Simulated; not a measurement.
# La2Ni2Mg4, HSE06: a self-consistent calculation at fixed positions

Program: an electronic-structure code (development build), plane waves with its own PAW datasets. The cell is strained, with displaced atoms. It was generated, and needn't be a real material.

## Input

Lengths are in Å, energies in eV and positions fractional. Keys for the starting density, mixing and convergence are left out.

```yaml
crystal:
  lattice:
    - [4.095048, -0.034229, 0.009483]
    - [2.089243, -5.052084, 0.0036]
    - [-0.018758, -0.001853, -8.14142]
  atoms:
    - { symbol: La, position: [0.457539, 0.174286, 0.723323] }
    - { symbol: La, position: [0.572714, 0.880582, 0.254858] }
    - { symbol: Ni, position: [0.715945, 0.580961, 0.794788] }
    - { symbol: Ni, position: [0.337292, 0.403859, 0.26419] }
    - { symbol: Mg, position: [0.184554, 0.678716, 0.955778] }
    - { symbol: Mg, position: [0.832117, 0.299605, 0.461375] }
    - { symbol: Mg, position: [0.837157, 0.380431, 0.031905] }
    - { symbol: Mg, position: [0.140517, 0.657002, 0.539052] }
kpoints:
  mp_grid: { grid: [3, 2, 1], shift: [0, 0, 0] }
magnetization:
  spin_polarized: false
scf:
  occupations: { method: fermi_dirac }
hamiltonian:
  pseudopotentials: { kind: paw }
  xc: hse06
basis:
  ecutwfc: 420
```

## Result

The hybrid ran on the mesh above. Its free energy and density were then corrected to a 5×4×3 mesh, by adding the change that a PBE run showed between the two meshes.

- Free energy: -31880.6683 eV per cell, -3985.0835 eV per atom (its zero depends on the PAW datasets)
- Valence electrons: 98
- k-points at the start of the run: 4
- Spin: not polarised

Electrons near each atom are the smooth valence density's integral over a sphere (radii in Å: La 1.40, Ni 1.38, Mg 1.40). The spheres may overlap, only waves up to 11 Å⁻¹ are summed, and the values aren't ionic charges.

| Atom | Electrons |
|---|---|
| La 1 | 8.26 |
| La 2 | 8.25 |
| Ni 3 | 17.79 |
| Ni 4 | 17.70 |
| Mg 5 | 9.22 |
| Mg 6 | 9.19 |
| Mg 7 | 9.32 |
| Mg 8 | 9.13 |

Long-wave Fourier components of the smooth valence density, as its integral over the cell times exp(-iG·r), in electrons:

| h k l | d, Å | Re | Im |
|---|---|---|---|
| 0 0 1 | 8.141 | 1.42 | 0.00 |
| 0 1 0 | 5.034 | -36.4 | -2.02 |
| 0 1 1 | 4.283 | -18.8 | 3.98 |
| 0 1 -1 | 4.281 | 7.16 | 8.74 |
| 0 0 2 | 4.071 | -11.5 | 10.5 |
| 1 1 0 | 3.815 | 0.06 | 3.11 |
| 1 0 0 | 3.771 | -5.27 | 3.12 |
| 1 1 -1 | 3.460 | -18.2 | -7.69 |
| 1 1 1 | 3.449 | 15.5 | -10.6 |
| 1 0 -1 | 3.428 | 15.6 | -0.48 |
| 1 0 1 | 3.416 | -17.2 | 8.83 |
| 0 1 2 | 3.166 | 0.72 | -4.83 |
| 0 1 -2 | 3.165 | 6.67 | 10.8 |
| 1 1 -2 | 2.789 | 15.0 | -5.55 |

This state isn't known to be the ground state.
